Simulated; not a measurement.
# S4GeHgCu2, CAM-B3LYP: a self-consistent calculation at fixed positions

Program: an electronic-structure code (development build), plane waves with its own PAW datasets. The cell matches entry 1532032 of the Crystallography Open Database, at 0.980 times its volume per atom.

## Input

Lengths are in Å, energies in eV and positions fractional. Keys for the starting density, mixing and convergence are left out.

```yaml
crystal:
  lattice:
    - [0.0, 5.450326, 0.0]
    - [5.450326, 0.0, 0.0]
    - [2.725163, 2.725163, -5.235633]
  atoms:
    - { symbol: S, position: [0.4, 0.4, 0.7358] }
    - { symbol: S, position: [0.6, 0.1358, 0.2642] }
    - { symbol: S, position: [0.8642, 0.8642, 0.7358] }
    - { symbol: S, position: [0.1358, 0.6, 0.2642] }
    - { symbol: Ge, position: [0.5, 0.5, 0.0] }
    - { symbol: Hg, position: [0.0, 0.0, 0.0] }
    - { symbol: Cu, position: [0.75, 0.25, 0.5] }
    - { symbol: Cu, position: [0.25, 0.75, 0.5] }
kpoints:
  mp_grid: { grid: [2, 2, 2], shift: [0, 0, 0] }
magnetization:
  spin_polarized: false
scf:
  occupations: { method: fermi_dirac }
hamiltonian:
  pseudopotentials: { kind: paw }
  xc: cam_b3lyp
basis:
  ecutwfc: 420
```

## Result

The hybrid ran on the mesh above. Its free energy and density were then corrected to a 4×4×4 mesh, by adding the change that a BLYP run showed between the two meshes.

- Free energy: -35050.7546 eV per cell, -4381.3443 eV per atom (its zero depends on the PAW datasets)
- Valence electrons: 96
- k-points at the start of the run: 4
- Spin: not polarised

Electrons near each atom are the smooth valence density's integral over a sphere (radii in Å: S 1.32, Ge 1.40, Hg 1.40, Cu 1.40). The spheres may overlap, only waves up to 11 Å⁻¹ are summed, and the values aren't ionic charges.

| Atom | Electrons |
|---|---|
| S 1 | 5.51 |
| S 2 | 5.51 |
| S 3 | 5.51 |
| S 4 | 5.51 |
| Ge 5 | 13.26 |
| Hg 6 | 18.72 |
| Cu 7 | 18.87 |
| Cu 8 | 18.87 |

Long-wave Fourier components of the smooth valence density, as its integral over the cell times exp(-iG·r), in electrons:

| h k l | d, Å | Re | Im |
|---|---|---|---|
| 0 0 1 | 5.236 | -7.36 | 0.00 |
| 0 1 0 | 4.835 | 3.34 | 0.00 |
| 0 1 1 | 4.835 | 3.34 | 0.00 |
| 1 0 0 | 4.835 | 3.34 | 0.00 |
| 1 0 1 | 4.835 | 3.34 | 0.00 |
| 1 1 1 | 3.854 | -6.52 | 0.00 |
| 1 -1 0 | 3.854 | -6.52 | 0.00 |
| 1 1 0 | 3.104 | 52.3 | 11.0 |
| 1 1 2 | 3.104 | 52.3 | -11.0 |
| 1 -1 1 | 3.104 | 52.3 | 11.0 |
| 1 -1 -1 | 3.104 | 52.3 | -11.0 |
| 0 1 2 | 2.939 | 3.82 | 0.00 |
| 0 1 -1 | 2.939 | 3.82 | 0.00 |
| 1 0 2 | 2.939 | 3.82 | 0.00 |

This state isn't known to be the ground state.
